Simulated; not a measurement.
# Ga7Hf4, a composed functional: a self-consistent calculation at fixed positions

Program: an electronic-structure code (development build), plane waves with its own PAW datasets. The cell is a crystal's, with a point defect. It was generated, and needn't be a real material.

## Input

Lengths are in Å, energies in eV and positions fractional. Keys for the starting density, mixing and convergence are left out.

```yaml
crystal:
  lattice:
    - [-0.021829, 4.019228, 0.019682]
    - [3.971865, -0.021829, -0.037936]
    - [2.094311, 1.936808, -12.787497]
  atoms:
    - { symbol: Ga, position: [0.247368, 0.264334, 0.482231] }
    - { symbol: Ga, position: [0.481068, 0.011426, 0.000558] }
    - { symbol: Ga, position: [0.750941, 0.721825, 0.503774] }
    - { symbol: Ga, position: [0.413287, 0.466829, 0.174001] }
    - { symbol: Ga, position: [0.150607, 0.660412, 0.679297] }
    - { symbol: Ga, position: [0.343252, 0.858183, 0.318242] }
    - { symbol: Ga, position: [0.568897, 0.588149, 0.825037] }
    - { symbol: Hf, position: [0.034596, 0.063788, 0.860472] }
    - { symbol: Hf, position: [0.83679, 0.307836, 0.337629] }
    - { symbol: Hf, position: [0.721782, 0.191285, 0.651445] }
    - { symbol: Hf, position: [0.911977, 0.941408, 0.151759] }
kpoints:
  mp_grid: { grid: [5, 5, 2], shift: [0.5, 0.5, 0.5] }
magnetization:
  spin_polarized: false
scf:
  occupations: { method: fermi_dirac }
  lower_state_search: "off"
hamiltonian:
  pseudopotentials: { kind: paw }
  xc: { exchange: { pbe: 0.37, slater: 0.63 }, correlation: pbe }
basis:
  ecutwfc: 420
```

## Result

- Free energy: -88056.6610 eV per cell, -8005.1510 eV per atom (its zero depends on the PAW datasets)
- Energy extrapolated to zero smearing: -88056.5968 eV per cell
- Valence electrons: 195
- k-points at the start of the run: 25
- Spin: not polarised

Electrons near each atom are the smooth valence density's integral over a sphere (radii in Å: Ga 1.40, Hf 1.40). The spheres may overlap, only waves up to 11 Å⁻¹ are summed, and the values aren't ionic charges.

| Atom | Electrons |
|---|---|
| Ga 1 | 12.13 |
| Ga 2 | 12.12 |
| Ga 3 | 12.15 |
| Ga 4 | 12.25 |
| Ga 5 | 12.20 |
| Ga 6 | 12.27 |
| Ga 7 | 12.17 |
| Hf 8 | 23.92 |
| Hf 9 | 24.09 |
| Hf 10 | 24.07 |
| Hf 11 | 23.96 |

Long-wave Fourier components of the smooth valence density, as its integral over the cell times exp(-iG·r), in electrons:

| h k l | d, Å | Re | Im |
|---|---|---|---|
| 0 0 1 | 12.776 | -8.79 | -3.34 |
| 0 0 2 | 6.388 | -24.1 | 1.32 |
| 0 0 3 | 4.259 | -7.80 | 6.11 |
| 1 0 0 | 3.976 | 16.0 | 24.3 |
| 1 0 1 | 3.964 | 0.31 | -12.4 |
| 0 1 1 | 3.935 | 28.9 | 15.0 |
| 0 1 0 | 3.913 | 27.0 | -19.1 |
| 1 0 -1 | 3.648 | -0.23 | -10.9 |
| 0 1 2 | 3.625 | 19.3 | -2.16 |
| 1 0 2 | 3.621 | 0.16 | 0.03 |
| 0 1 -1 | 3.574 | 22.8 | 11.9 |
| 0 0 4 | 3.194 | -37.9 | 4.21 |
| 1 0 -2 | 3.174 | -22.0 | -11.3 |
| 0 1 3 | 3.165 | 4.57 | -13.6 |

This state isn't known to be the ground state.
